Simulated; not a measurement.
# In2Co3S2, r2SCAN: a self-consistent calculation at fixed positions

Program: an electronic-structure code (development build), plane waves with its own PAW datasets. The cell is strained, with displaced atoms. It was generated, and needn't be a real material.

## Input

Lengths are in Å, energies in eV and positions fractional. Keys for the starting density, mixing and convergence are left out.

```yaml
crystal:
  lattice:
    - [-0.041192, -2.911596, 4.385892]
    - [2.658146, -1.571864, -4.427044]
    - [3.060606, 1.645077, 4.426162]
  atoms:
    - { symbol: In, position: [0.9424, 0.980899, 0.047337] }
    - { symbol: Co, position: [0.992744, 0.484404, 0.502867] }
    - { symbol: Co, position: [0.505409, 0.99273, 0.502326] }
    - { symbol: Co, position: [0.003198, 0.987355, 0.501682] }
    - { symbol: S, position: [0.660903, 0.244871, 0.854284] }
    - { symbol: S, position: [0.272651, 0.75254, 0.148078] }
    - { symbol: In, position: [0.50987, 0.50599, 0.477607] }
kpoints:
  mp_grid: { grid: [4, 4, 4], shift: [0.5, 0.5, 0.0] }
magnetization:
  spin_polarized: false
scf:
  occupations: { method: fermi_dirac }
  lower_state_search: "off"
hamiltonian:
  pseudopotentials: { kind: paw }
  xc: r2scan
basis:
  ecutwfc: 500
```

## Result

- Free energy: -28430.7919 eV per cell, -4061.5417 eV per atom (its zero depends on the PAW datasets)
- Energy extrapolated to zero smearing: -28430.7068 eV per cell
- Valence electrons: 89
- k-points at the start of the run: 32
- Spin: not polarised

Electrons near each atom are the smooth valence density's integral over a sphere (radii in Å: In 1.40, Co 1.39, S 1.32). The spheres may overlap, only waves up to 11 Å⁻¹ are summed, and the values aren't ionic charges.

| Atom | Electrons |
|---|---|
| In 1 | 11.45 |
| Co 2 | 16.80 |
| Co 3 | 17.15 |
| Co 4 | 17.06 |
| S 5 | 5.51 |
| S 6 | 5.50 |
| In 7 | 11.58 |

Long-wave Fourier components of the smooth valence density, as its integral over the cell times exp(-iG·r), in electrons:

| h k l | d, Å | Re | Im |
|---|---|---|---|
| 0 0 1 | 4.716 | -40.0 | -3.76 |
| 1 -1 1 | 4.412 | 12.2 | -2.98 |
| 0 1 0 | 4.412 | 14.8 | 1.93 |
| 1 0 0 | 4.232 | 11.2 | 4.28 |
| 1 -1 0 | 3.902 | -2.88 | 1.09 |
| 1 0 1 | 3.832 | -2.70 | -0.75 |
| 0 1 -1 | 3.786 | -2.48 | 1.49 |
| 0 1 1 | 2.852 | 5.73 | -0.84 |
| 1 -1 2 | 2.806 | 3.88 | 0.83 |
| 1 0 -1 | 2.737 | 2.54 | 2.45 |
| 1 -2 1 | 2.698 | 5.69 | 3.19 |
| 2 -1 1 | 2.629 | 5.01 | 6.75 |
| 1 1 0 | 2.593 | 4.27 | 2.11 |
| 1 -1 -1 | 2.426 | 7.49 | 3.53 |

This state isn't known to be the ground state.
